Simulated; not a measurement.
# ThSe, r2SCAN: a self-consistent calculation at fixed positions

Program: an electronic-structure code (development build), plane waves with its own PAW datasets. The cell is a known structure type with other elements put in, at an estimated volume, with no exact symmetry. It was generated, and needn't be a real material.

## Input

Lengths are in Å, energies in eV and positions fractional. Keys for the starting density, mixing and convergence are left out.

```yaml
crystal:
  lattice:
    - [0.07976325, 2.99447008, 2.94497117]
    - [3.15833807, -0.03195592, 3.05669034]
    - [3.1596235, 3.10747469, -0.03324136]
  atoms:
    - { symbol: Th, position: [0.992037, 0.015798, 0.012862] }
    - { symbol: Se, position: [0.51959, 0.495549, 0.490887] }
kpoints:
  mp_grid: { grid: [5, 5, 5], shift: [0.0, 0.5, 0.0] }
magnetization:
  spin_polarized: false
scf:
  occupations: { method: fermi_dirac }
  lower_state_search: "off"
hamiltonian:
  pseudopotentials: { kind: paw }
  xc: r2scan
basis:
  ecutwfc: 500
```

## Result

- Free energy: -18725.9477 eV per cell, -9362.9739 eV per atom (its zero depends on the PAW datasets)
- Energy extrapolated to zero smearing: -18725.9187 eV per cell
- Valence electrons: 28
- k-points at the start of the run: 63
- Spin: not polarised

Electrons near each atom are the smooth valence density's integral over a sphere (radii in Å: Th 1.40, Se 1.40). The spheres may overlap, only waves up to 11 Å⁻¹ are summed, and the values aren't ionic charges.

| Atom | Electrons |
|---|---|
| Th 1 | 8.50 |
| Se 2 | 15.24 |

Long-wave Fourier components of the smooth valence density, as the integral over the cell of the density times exp(-iG·r), in electrons:

| h k l | d, Å | Re | Im |
|---|---|---|---|
| 0 0 1 | 3.598 | -6.91 | -1.13 |
| 0 1 0 | 3.597 | -6.95 | -0.87 |
| 1 1 1 | 3.543 | -6.98 | -0.21 |
| 1 0 0 | 3.424 | -6.93 | 1.71 |
| 0 1 1 | 3.118 | 15.1 | 0.21 |
| 1 0 1 | 3.063 | 14.9 | -0.85 |
| 1 1 0 | 3.014 | 14.6 | -1.22 |
| 1 1 2 | 2.215 | 10.2 | -0.18 |
| 0 1 -1 | 2.202 | 10.2 | -0.28 |
| 1 2 1 | 2.196 | 10.1 | -0.44 |
| 1 -1 0 | 2.156 | 9.78 | -1.04 |
| 1 0 -1 | 2.139 | 9.62 | -1.31 |
| 2 1 1 | 2.099 | 9.39 | -1.41 |
| 1 2 2 | 1.891 | -6.54 | -0.56 |

This state isn't known to be the ground state.
